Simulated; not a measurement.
# NiMn3N, a composed functional: a self-consistent calculation at fixed positions

Program: an electronic-structure code (development build), plane waves with its own PAW datasets. The cell is strained, with displaced atoms. It was generated, and needn't be a real material.

## Input

Lengths are in Å, energies in eV and positions fractional. Keys for the starting density, mixing and convergence are left out.

```yaml
crystal:
  lattice:
    - [3.828861, 0.012935, 0.032197]
    - [0.012935, 3.842924, 0.031056]
    - [0.032197, 0.031056, 3.856837]
  atoms:
    - { symbol: Ni, position: [0.980419, 0.01827, 0.916304] }
    - { symbol: Mn, position: [0.981648, 0.480148, 0.51969] }
    - { symbol: Mn, position: [0.447047, 0.043044, 0.476507] }
    - { symbol: Mn, position: [0.500222, 0.60113, 0.011777] }
    - { symbol: "N", position: [0.560833, 0.466478, 0.49507] }
kpoints:
  mp_grid: { grid: [5, 5, 5], shift: [0.5, 0.5, 0.0] }
magnetization:
  spin_polarized: false
scf:
  occupations: { method: fermi_dirac, width: 0.0333 }
  lower_state_search: "off"
hamiltonian:
  pseudopotentials: { kind: paw }
  xc:
    exchange: { pbe: { weight: 1.0, kappa: 0.497, mu: 0.1604 } }
    correlation: pbe
basis:
  ecutwfc: 420
```

## Result

- Free energy: -17815.3575 eV per cell, -3563.0715 eV per atom (its zero depends on the PAW datasets)
- Energy extrapolated to zero smearing: -17815.3412 eV per cell
- Valence electrons: 68
- k-points at the start of the run: 63
- Spin: not polarised

Electrons near each atom are the smooth valence density's integral over a sphere (radii in Å: Ni 1.38, Mn 1.40, N 1.02). The spheres may overlap, only waves up to 11 Å⁻¹ are summed, and the values aren't ionic charges.

| Atom | Electrons |
|---|---|
| Ni 1 | 17.69 |
| Mn 2 | 15.62 |
| Mn 3 | 15.37 |
| Mn 4 | 14.90 |
| N 5 | 5.47 |

Long-wave Fourier components of the smooth valence density, as the integral over the cell of the density times exp(-iG·r), in electrons:

| h k l | d, Å | Re | Im |
|---|---|---|---|
| 0 0 1 | 3.856 | -2.47 | 6.29 |
| 0 1 0 | 3.842 | 1.35 | -0.16 |
| 1 0 0 | 3.828 | 0.15 | 0.80 |
| 0 1 1 | 2.744 | 7.50 | 13.6 |
| 1 0 1 | 2.740 | 2.30 | 12.1 |
| 1 1 0 | 2.721 | 4.49 | -9.16 |
| 1 -1 0 | 2.703 | 5.13 | 1.59 |
| 0 1 -1 | 2.700 | 5.58 | 4.41 |
| 1 0 -1 | 2.694 | 5.01 | -7.54 |
| 1 1 1 | 2.248 | 30.1 | 3.43 |
| 1 -1 1 | 2.214 | 27.2 | 18.0 |
| 1 -1 -1 | 2.213 | 30.6 | 8.17 |
| 1 1 -1 | 2.199 | 30.0 | -7.20 |
| 0 0 2 | 1.928 | 27.8 | 8.16 |

This state isn't known to be the ground state. Spin polarisation was switched off, and a magnetic state may lie much lower.
